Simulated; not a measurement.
# N4Li4H8, a composed functional: a self-consistent calculation at fixed positions

Program: an electronic-structure code (development build), plane waves with its own PAW datasets. The cell is a slab in vacuum. It was generated, and needn't be a real material.

## Input

Lengths are in Å, energies in eV and positions fractional. Keys for the starting density, mixing and convergence are left out.

```yaml
crystal:
  lattice:
    - [4.959257, 0.0, 0.0]
    - [0.047474, -4.97796, 0.0]
    - [0.0, 0.0, 21.2355261]
  atoms:
    - { symbol: "N", position: [0.632594, 0.926294, 0.50819155] }
    - { symbol: "N", position: [0.603506, 0.387474, 0.40390689] }
    - { symbol: "N", position: [0.100289, 0.399448, 0.51489064] }
    - { symbol: "N", position: [0.08174, 0.939866, 0.40291002] }
    - { symbol: Li, position: [0.838039, 0.666057, 0.45420639] }
    - { symbol: Li, position: [0.353436, 0.164114, 0.46042663] }
    - { symbol: H, position: [0.472472, 0.795208, 0.51164633] }
    - { symbol: H, position: [0.463276, 0.554674, 0.40027264] }
    - { symbol: H, position: [0.24324, 0.549057, 0.51275659] }
    - { symbol: H, position: [0.214002, 0.76851, 0.40059894] }
    - { symbol: H, position: [0.642735, 0.999312, 0.55818432] }
    - { symbol: H, position: [0.184503, 0.890403, 0.59972737] }
    - { symbol: H, position: [0.10087, 0.343956, 0.55367067] }
    - { symbol: H, position: [0.553911, 0.454115, 0.59461902] }
    - { symbol: Li, position: [0.858882, 0.159009, 0.45889054] }
    - { symbol: Li, position: [0.864568, 0.658113, 0.57107837] }
kpoints:
  mp_grid: { grid: [4, 4, 1], shift: [0.5, 0.0, 0.0] }
magnetization:
  spin_polarized: false
scf:
  occupations: { method: fermi_dirac }
  lower_state_search: "off"
hamiltonian:
  pseudopotentials: { kind: paw }
  xc:
    exchange: { pbe: { weight: 1.0, kappa: 1.028, mu: 0.2418 } }
    correlation: lda
efield:
  axis: 3
  dipole_correction: true
basis:
  ecutwfc: 420
```

## Result

- Free energy: -2532.3142 eV per cell, -158.2696 eV per atom (its zero depends on the PAW datasets)
- Energy extrapolated to zero smearing: -2532.0985 eV per cell
- Valence electrons: 40
- k-points at the start of the run: 8
- Spin: not polarised

Electrons near each atom are the smooth valence density's integral over a sphere (radii in Å: N 1.02, Li 1.40, H 0.66). The spheres may overlap, only waves up to 11 Å⁻¹ are summed, and the values aren't ionic charges.

| Atom | Electrons |
|---|---|
| N 1 | 5.19 |
| N 2 | 4.69 |
| N 3 | 5.43 |
| N 4 | 4.71 |
| Li 5 | 3.18 |
| Li 6 | 3.26 |
| H 7 | 0.96 |
| H 8 | 0.88 |
| H 9 | 0.96 |
| H 10 | 0.90 |
| H 11 | 0.81 |
| H 12 | 0.53 |
| H 13 | 1.32 |
| H 14 | 0.54 |
| Li 15 | 3.64 |
| Li 16 | 2.85 |

Long-wave Fourier components of the smooth valence density, as its integral over the cell times exp(-iG·r), in electrons:

| h k l | d, Å | Re | Im |
|---|---|---|---|
| 0 0 1 | 21.235 | -36.3 | -5.20 |
| 0 0 2 | 10.618 | 26.6 | 8.26 |
| 0 0 3 | 7.079 | -14.5 | -8.03 |
| 0 0 4 | 5.309 | 4.14 | 4.90 |
| 0 1 0 | 4.978 | 0.26 | -0.40 |
| 1 0 0 | 4.959 | 2.12 | 2.67 |
| 0 1 1 | 4.847 | -1.64 | -0.56 |
| 0 1 -1 | 4.847 | 1.04 | 1.59 |
| 1 0 1 | 4.829 | -1.94 | -2.39 |
| 1 0 -1 | 4.829 | -2.08 | -2.82 |
| 0 1 2 | 4.507 | 2.79 | 1.12 |
| 0 1 -2 | 4.507 | -1.90 | -2.77 |
| 1 0 2 | 4.493 | 1.53 | 1.95 |
| 1 0 -2 | 4.493 | 1.87 | 2.77 |

This state isn't known to be the ground state.
